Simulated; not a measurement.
# H4PtZr2, a composed functional: a self-consistent calculation at fixed positions

Program: an electronic-structure code (development build), plane waves with its own PAW datasets. The cell is a known structure type with other elements put in, at an estimated volume. It was generated, and needn't be a real material.

## Input

Lengths are in Å, energies in eV and positions fractional. Keys for the starting density, mixing and convergence are left out.

```yaml
crystal:
  lattice:
    - [-2.508648, 2.508648, 3.236965]
    - [2.508648, -2.508648, 3.236965]
    - [2.508648, 2.508648, -3.236965]
  atoms:
    - { symbol: H, position: [0.214, 0.214, 0.428] }
    - { symbol: H, position: [0.214, 0.786, 0.0] }
    - { symbol: H, position: [0.786, 0.786, 0.572] }
    - { symbol: H, position: [0.786, 0.214, 0.0] }
    - { symbol: Pt, position: [0.0, 0.0, 0.0] }
    - { symbol: Zr, position: [0.75, 0.25, 0.5] }
    - { symbol: Zr, position: [0.25, 0.75, 0.5] }
kpoints:
  mp_grid: { grid: [5, 5, 5], shift: [0.0, 0.0, 0.0] }
magnetization:
  spin_polarized: false
scf:
  occupations: { method: fermi_dirac }
  lower_state_search: "off"
hamiltonian:
  pseudopotentials: { kind: paw }
  xc: { exchange: r2scan, correlation: pbesol }
basis:
  ecutwfc: 500
```

## Result

- Free energy: -21019.3806 eV per cell, -3002.7687 eV per atom (its zero depends on the PAW datasets)
- Energy extrapolated to zero smearing: -21019.3285 eV per cell
- Valence electrons: 46
- k-points at the start of the run: 18
- Spin: not polarised

Electrons near each atom are the smooth valence density's integral over a sphere (radii in Å: H 0.66, Pt 1.40, Zr 1.40). The spheres may overlap, only waves up to 11 Å⁻¹ are summed, and the values aren't ionic charges.

| Atom | Electrons |
|---|---|
| H 1 | 0.82 |
| H 2 | 0.82 |
| H 3 | 0.82 |
| H 4 | 0.82 |
| Pt 5 | 18.04 |
| Zr 6 | 9.93 |
| Zr 7 | 9.93 |

Long-wave Fourier components of the smooth valence density, as its integral over the cell times exp(-iG·r), in electrons:

| h k l | d, Å | Re | Im |
|---|---|---|---|
| 0 1 0 | 3.966 | 14.0 | 0.00 |
| 0 1 -1 | 3.966 | 14.0 | 0.00 |
| 1 0 0 | 3.966 | 14.0 | 0.00 |
| 1 0 -1 | 3.966 | 14.0 | 0.00 |
| 0 0 1 | 3.548 | -1.30 | 0.00 |
| 1 -1 0 | 3.548 | -1.30 | 0.00 |
| 1 1 -1 | 3.237 | 1.52 | 0.00 |
| 1 -1 1 | 2.509 | 16.4 | 0.00 |
| 1 -1 -1 | 2.509 | 16.4 | 0.00 |
| 0 2 -1 | 2.391 | 17.0 | 0.00 |
| 1 1 0 | 2.391 | 17.0 | 0.00 |
| 1 1 -2 | 2.391 | 17.0 | 0.00 |
| 2 0 -1 | 2.391 | 17.0 | 0.00 |
| 0 1 1 | 2.120 | 6.53 | 0.00 |

This state isn't known to be the ground state.
